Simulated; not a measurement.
# B2I4O2, r2SCAN: a self-consistent calculation at fixed positions

Program: an electronic-structure code (development build), plane waves with its own PAW datasets. The cell is a known structure type with other elements put in, then strained and with its atoms displaced. It was generated, and needn't be a real material.

## Input

Lengths are in Å, energies in eV and positions fractional. Keys for the starting density, mixing and convergence are left out.

```yaml
crystal:
  lattice:
    - [0.078456, 3.791162, -0.028216]
    - [7.382429, -1.740154, -0.043429]
    - [1.969923, 0.09272, -7.110385]
  atoms:
    - { symbol: B, position: [0.003662, 0.999479, 0.698802] }
    - { symbol: B, position: [0.004785, 0.997684, 0.295219] }
    - { symbol: I, position: [0.106789, 0.256455, 0.936163] }
    - { symbol: I, position: [0.874919, 0.736438, 0.068317] }
    - { symbol: I, position: [0.14789, 0.308795, 0.415651] }
    - { symbol: I, position: [0.843949, 0.694187, 0.579351] }
    - { symbol: O, position: [0.501264, 0.996407, 0.708186] }
    - { symbol: O, position: [0.507173, 0.005585, 0.287437] }
kpoints:
  mp_grid: { grid: [5, 3, 3], shift: [0.5, 0.0, 0.5] }
magnetization:
  spin_polarized: false
scf:
  occupations: { method: cold, width: 0.2207 }
  lower_state_search: "off"
hamiltonian:
  pseudopotentials: { kind: paw }
  xc: r2scan
basis:
  ecutwfc: 500
```

## Result

- Free energy: -31550.9530 eV per cell, -3943.8691 eV per atom (its zero depends on the PAW datasets)
- Energy extrapolated to zero smearing: -31550.9617 eV per cell
- Valence electrons: 86
- k-points at the start of the run: 23
- Spin: not polarised

Electrons near each atom are the smooth valence density's integral over a sphere (radii in Å: B 1.15, I 1.40, O 0.95). The spheres may overlap, only waves up to 11 Å⁻¹ are summed, and the values aren't ionic charges.

| Atom | Electrons |
|---|---|
| B 1 | 2.03 |
| B 2 | 2.04 |
| I 3 | 14.92 |
| I 4 | 14.92 |
| I 5 | 14.93 |
| I 6 | 14.94 |
| O 7 | 5.43 |
| O 8 | 5.43 |

Long-wave Fourier components of the smooth valence density, as its integral over the cell times exp(-iG·r), in electrons:

| h k l | d, Å | Re | Im |
|---|---|---|---|
| 0 1 0 | 7.133 | 3.80 | 0.03 |
| 0 0 1 | 7.094 | -2.87 | -0.88 |
| 0 1 1 | 5.903 | 1.15 | 0.00 |
| 0 1 -1 | 4.457 | 4.54 | -0.88 |
| 1 0 0 | 3.695 | 23.9 | 1.54 |
| 1 -1 0 | 3.629 | 20.2 | 1.05 |
| 0 2 1 | 3.608 | -3.20 | -0.78 |
| 0 1 2 | 3.593 | 19.5 | -0.07 |
| 0 2 0 | 3.567 | -27.6 | -0.76 |
| 0 0 2 | 3.547 | 16.4 | -0.38 |
| 1 0 1 | 3.397 | 2.88 | 0.06 |
| 1 -1 -1 | 3.307 | 1.49 | 0.53 |
| 1 0 -1 | 3.169 | 7.92 | 0.56 |
| 1 -1 1 | 3.160 | 4.93 | 0.01 |

This state isn't known to be the ground state.
